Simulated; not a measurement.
# Am2Cl2O2, r2SCAN: a self-consistent calculation at fixed positions

Program: an electronic-structure code (development build), plane waves with its own PAW datasets. The cell is a known structure type with other elements put in, at an estimated volume. It was generated, and needn't be a real material.

## Input

Lengths are in Å, energies in eV and positions fractional. Keys for the starting density, mixing and convergence are left out.

```yaml
crystal:
  lattice:
    - [3.930744, 0.0, 0.0]
    - [0.0, 3.930744, 0.0]
    - [0.0, 0.0, 7.545608]
  atoms:
    - { symbol: Am, position: [0.0, 0.5, 0.1789] }
    - { symbol: Am, position: [0.5, 0.0, 0.8211] }
    - { symbol: Cl, position: [0.0, 0.5, 0.6183] }
    - { symbol: Cl, position: [0.5, 0.0, 0.3817] }
    - { symbol: O, position: [0.0, 0.0, 0.0] }
    - { symbol: O, position: [0.5, 0.5, 0.0] }
kpoints:
  mp_grid: { grid: [5, 5, 3], shift: [0.0, 0.0, 0.5] }
magnetization:
  spin_polarized: false
scf:
  occupations: { method: fermi_dirac }
  lower_state_search: standard
hamiltonian:
  pseudopotentials: { kind: paw }
  xc: r2scan
basis:
  ecutwfc: 500
```

## Result

- Free energy: -34549.5431 eV per cell, -5758.2572 eV per atom (its zero depends on the PAW datasets)
- Energy extrapolated to zero smearing: -34549.4959 eV per cell
- Valence electrons: 60
- k-points at the start of the run: 38 (the crystal's symmetry wasn't imposed)
- Spin: not polarised

Electrons near each atom are the smooth valence density's integral over a sphere (radii in Å: Am 1.40, Cl 1.28, O 0.95). The spheres may overlap, only waves up to 11 Å⁻¹ are summed, and the values aren't ionic charges.

| Atom | Electrons |
|---|---|
| Am 1 | 14.24 |
| Am 2 | 14.24 |
| Cl 3 | 6.23 |
| Cl 4 | 6.23 |
| O 5 | 5.71 |
| O 6 | 5.71 |

Long-wave Fourier components of the smooth valence density, as the integral over the cell of the density times exp(-iG·r), in electrons:

| h k l | d, Å | Re | Im |
|---|---|---|---|
| 0 0 1 | 7.546 | 15.2 | 0.00 |
| 0 0 2 | 3.773 | -2.23 | 0.00 |
| 0 1 1 | 3.486 | 0.00 | 12.2 |
| 0 1 -1 | 3.486 | 0.00 | -12.2 |
| 1 0 1 | 3.486 | 0.00 | -12.2 |
| 1 0 -1 | 3.486 | 0.00 | 12.2 |
| 1 1 0 | 2.780 | -13.4 | 0.00 |
| 1 -1 0 | 2.780 | -13.4 | 0.00 |
| 0 1 2 | 2.722 | 0.00 | 18.0 |
| 0 1 -2 | 2.722 | 0.00 | -18.0 |
| 1 0 2 | 2.722 | 0.00 | -18.0 |
| 1 0 -2 | 2.722 | 0.00 | 18.0 |
| 1 1 1 | 2.608 | 6.07 | 0.01 |
| 1 1 -1 | 2.608 | 6.07 | 0.00 |

This state isn't known to be the ground state.
